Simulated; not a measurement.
# B2N3Ce3Ni2, PBE: a self-consistent calculation at fixed positions

Program: an electronic-structure code (development build), plane waves with its own PAW datasets. The cell is strained, with displaced atoms. It was generated, and needn't be a real material.

## Input

Lengths are in Å, energies in eV and positions fractional. Keys for the starting density, mixing and convergence are left out.

```yaml
crystal:
  lattice:
    - [-0.00126, 3.593948, -0.015425]
    - [3.607966, -0.00126, 0.030725]
    - [1.716357, 1.840018, -10.138236]
  atoms:
    - { symbol: B, position: [0.165801, 0.22166, 0.608099] }
    - { symbol: B, position: [0.782028, 0.770852, 0.40215] }
    - { symbol: "N", position: [0.08545, 0.123398, 0.767468] }
    - { symbol: "N", position: [0.885458, 0.905836, 0.225431] }
    - { symbol: Ce, position: [0.401466, 0.410844, 0.243029] }
    - { symbol: Ce, position: [0.640992, 0.682263, 0.737626] }
    - { symbol: "N", position: [0.485864, 0.506887, 0.0133] }
    - { symbol: Ce, position: [0.016221, 0.025103, 0.004782] }
    - { symbol: Ni, position: [0.265249, 0.732253, 0.513109] }
    - { symbol: Ni, position: [0.790466, 0.243051, 0.493717] }
kpoints:
  mp_grid: { grid: [5, 5, 2], shift: [0.5, 0.0, 0.0] }
magnetization:
  spin_polarized: false
scf:
  occupations: { method: fermi_dirac }
  lower_state_search: "off"
hamiltonian:
  pseudopotentials: { kind: paw }
  xc: pbe
basis:
  ecutwfc: 420
```

## Result

- Free energy: -32879.8102 eV per cell, -3287.9810 eV per atom (its zero depends on the PAW datasets)
- Energy extrapolated to zero smearing: -32879.6105 eV per cell
- Valence electrons: 93
- k-points at the start of the run: 26
- Spin: not polarised

Electrons near each atom are the smooth valence density's integral over a sphere (radii in Å: B 1.15, N 1.02, Ce 1.40, Ni 1.38). The spheres may overlap, only waves up to 11 Å⁻¹ are summed, and the values aren't ionic charges.

| Atom | Electrons |
|---|---|
| B 1 | 3.29 |
| B 2 | 2.97 |
| N 3 | 4.94 |
| N 4 | 4.89 |
| Ce 5 | 9.49 |
| Ce 6 | 9.45 |
| N 7 | 4.79 |
| Ce 8 | 9.52 |
| Ni 9 | 18.29 |
| Ni 10 | 18.27 |

Long-wave Fourier components of the smooth valence density, as its integral over the cell times exp(-iG·r), in electrons:

| h k l | d, Å | Re | Im |
|---|---|---|---|
| 0 0 1 | 10.145 | -22.8 | 0.16 |
| 0 0 2 | 5.072 | 21.1 | -5.16 |
| 0 1 0 | 3.562 | -0.05 | 0.87 |
| 1 0 1 | 3.544 | -0.26 | 0.64 |
| 0 1 1 | 3.541 | -0.16 | 0.97 |
| 1 0 0 | 3.534 | 3.17 | 0.57 |
| 0 0 3 | 3.381 | -20.2 | 0.15 |
| 0 1 -1 | 3.206 | 5.58 | -2.94 |
| 1 0 2 | 3.185 | 1.00 | -1.24 |
| 1 0 -1 | 3.162 | -1.40 | -2.48 |
| 0 1 2 | 3.161 | 3.74 | -1.12 |
| 0 1 -2 | 2.719 | -2.54 | -2.17 |
| 1 0 3 | 2.702 | 4.88 | -1.29 |
| 1 0 -2 | 2.679 | 7.06 | -2.67 |

This state isn't known to be the ground state.
